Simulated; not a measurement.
# NaHgF3, HSE06: a self-consistent calculation at fixed positions

Program: an electronic-structure code (development build), plane waves with its own PAW datasets. The cell is a known structure type with other elements put in, then strained and with its atoms displaced. It was generated, and needn't be a real material.

## Input

Lengths are in Å, energies in eV and positions fractional. Keys for the starting density, mixing and convergence are left out.

```yaml
crystal:
  lattice:
    - [4.151757, 0.030358, 0.01995]
    - [0.030358, 3.976287, -0.047351]
    - [0.01995, -0.047351, 4.093034]
  atoms:
    - { symbol: Na, position: [0.034229, 0.946938, 0.017553] }
    - { symbol: Hg, position: [0.501868, 0.479534, 0.445757] }
    - { symbol: F, position: [0.013322, 0.519316, 0.499152] }
    - { symbol: F, position: [0.541209, 0.048202, 0.436344] }
    - { symbol: F, position: [0.518067, 0.512172, 0.967597] }
kpoints:
  mp_grid: { grid: [3, 3, 3], shift: [0, 0, 0] }
magnetization:
  spin_polarized: false
scf:
  occupations: { method: fermi_dirac }
hamiltonian:
  pseudopotentials: { kind: paw }
  xc: hse06
basis:
  ecutwfc: 420
```

## Result

The hybrid ran on the mesh above. Its free energy and density were then corrected to a 4×5×5 mesh, by adding the change that a PBE run showed between the two meshes.

- Free energy: -17724.2944 eV per cell, -3544.8589 eV per atom (its zero depends on the PAW datasets)
- Valence electrons: 50
- k-points at the start of the run: 14
- Spin: not polarised

Electrons near each atom are the smooth valence density's integral over a sphere (radii in Å: Na 1.40, Hg 1.40, F 0.96). The spheres may overlap, only waves up to 11 Å⁻¹ are summed, and the values aren't ionic charges.

| Atom | Electrons |
|---|---|
| Na 1 | 8.11 |
| Hg 2 | 19.72 |
| F 3 | 6.81 |
| F 4 | 7.01 |
| F 5 | 6.84 |

Long-wave Fourier components of the smooth valence density, as its integral over the cell times exp(-iG·r), in electrons:

| h k l | d, Å | Re | Im |
|---|---|---|---|
| 1 0 0 | 4.151 | -14.2 | 0.41 |
| 0 0 1 | 4.092 | -13.0 | -7.09 |
| 0 1 0 | 3.975 | -14.5 | -0.07 |
| 1 0 1 | 2.929 | 12.3 | 2.57 |
| 1 0 -1 | 2.900 | 11.6 | -6.03 |
| 1 1 0 | 2.893 | 14.0 | 5.16 |
| 0 1 -1 | 2.885 | 13.8 | 4.56 |
| 1 -1 0 | 2.850 | 12.1 | -5.68 |
| 0 1 1 | 2.818 | 11.7 | 4.96 |
| 1 1 -1 | 2.374 | 7.79 | -3.09 |
| 1 -1 1 | 2.365 | 8.59 | -2.65 |
| 1 1 1 | 2.351 | 11.0 | -5.92 |
| 1 -1 -1 | 2.313 | 10.2 | -0.61 |
| 2 0 0 | 2.076 | 25.2 | -6.16 |

This state isn't known to be the ground state.
